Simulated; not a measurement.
# HfLi2Se6, r2SCAN: a self-consistent calculation at fixed positions

Program: an electronic-structure code (development build), plane waves with its own PAW datasets. The cell is a known structure type with other elements put in, at an estimated volume. It was generated, and needn't be a real material.

## Input

Lengths are in Å, energies in eV and positions fractional. Keys for the starting density, mixing and convergence are left out.

```yaml
crystal:
  lattice:
    - [3.083089, 5.340063, 0.0]
    - [-3.083089, 5.340063, 0.0]
    - [0.0, 0.0, 5.757272]
  atoms:
    - { symbol: Hf, position: [0.0, 0.0, 0.0] }
    - { symbol: Li, position: [0.3333, 0.3334, 0.5] }
    - { symbol: Li, position: [0.6667, 0.6666, 0.5] }
    - { symbol: Se, position: [0.0, 0.3278, 0.2554] }
    - { symbol: Se, position: [0.6722, 0.0, 0.2554] }
    - { symbol: Se, position: [0.3278, 0.6722, 0.2554] }
    - { symbol: Se, position: [0.6722, 0.3278, 0.7446] }
    - { symbol: Se, position: [0.3278, 0.0, 0.7446] }
    - { symbol: Se, position: [0.0, 0.6722, 0.7446] }
kpoints:
  mp_grid: { grid: [4, 4, 3], shift: [0.0, 0.0, 0.5] }
magnetization:
  spin_polarized: false
scf:
  occupations: { method: cold, width: 0.0124 }
  lower_state_search: "off"
hamiltonian:
  pseudopotentials: { kind: paw }
  xc: r2scan
basis:
  ecutwfc: 500
```

## Result

- Free energy: -49015.4776 eV per cell, -5446.1642 eV per atom (its zero depends on the PAW datasets)
- Energy extrapolated to zero smearing: -49015.4777 eV per cell
- Valence electrons: 128
- k-points at the start of the run: 17
- Spin: not polarised

Electrons near each atom are the smooth valence density's integral over a sphere (radii in Å: Hf 1.40, Li 1.40, Se 1.40). The spheres may overlap, only waves up to 11 Å⁻¹ are summed, and the values aren't ionic charges.

| Atom | Electrons |
|---|---|
| Hf 1 | 24.32 |
| Li 2 | 3.13 |
| Li 3 | 3.13 |
| Se 4 | 14.92 |
| Se 5 | 14.92 |
| Se 6 | 14.92 |
| Se 7 | 14.92 |
| Se 8 | 14.92 |
| Se 9 | 14.92 |

Long-wave Fourier components of the smooth valence density, as its integral over the cell times exp(-iG·r), in electrons:

| h k l | d, Å | Re | Im |
|---|---|---|---|
| 0 0 1 | 5.757 | 14.9 | 0.00 |
| 0 1 0 | 5.340 | 21.6 | 0.00 |
| 1 1 0 | 5.340 | 21.6 | 0.00 |
| 1 0 0 | 5.340 | 21.6 | 0.00 |
| 0 1 1 | 3.915 | 22.2 | 0.00 |
| 0 1 -1 | 3.915 | 22.2 | 0.00 |
| 1 1 1 | 3.915 | 22.1 | 0.00 |
| 1 1 -1 | 3.915 | 22.1 | 0.00 |
| 1 0 1 | 3.915 | 22.1 | 0.00 |
| 1 0 -1 | 3.915 | 22.1 | 0.00 |
| 1 2 0 | 3.083 | -11.6 | 0.00 |
| 1 -1 0 | 3.083 | -11.6 | 0.00 |
| 2 1 0 | 3.083 | -11.6 | 0.00 |
| 0 0 2 | 2.879 | -42.8 | 0.00 |

This state isn't known to be the ground state.
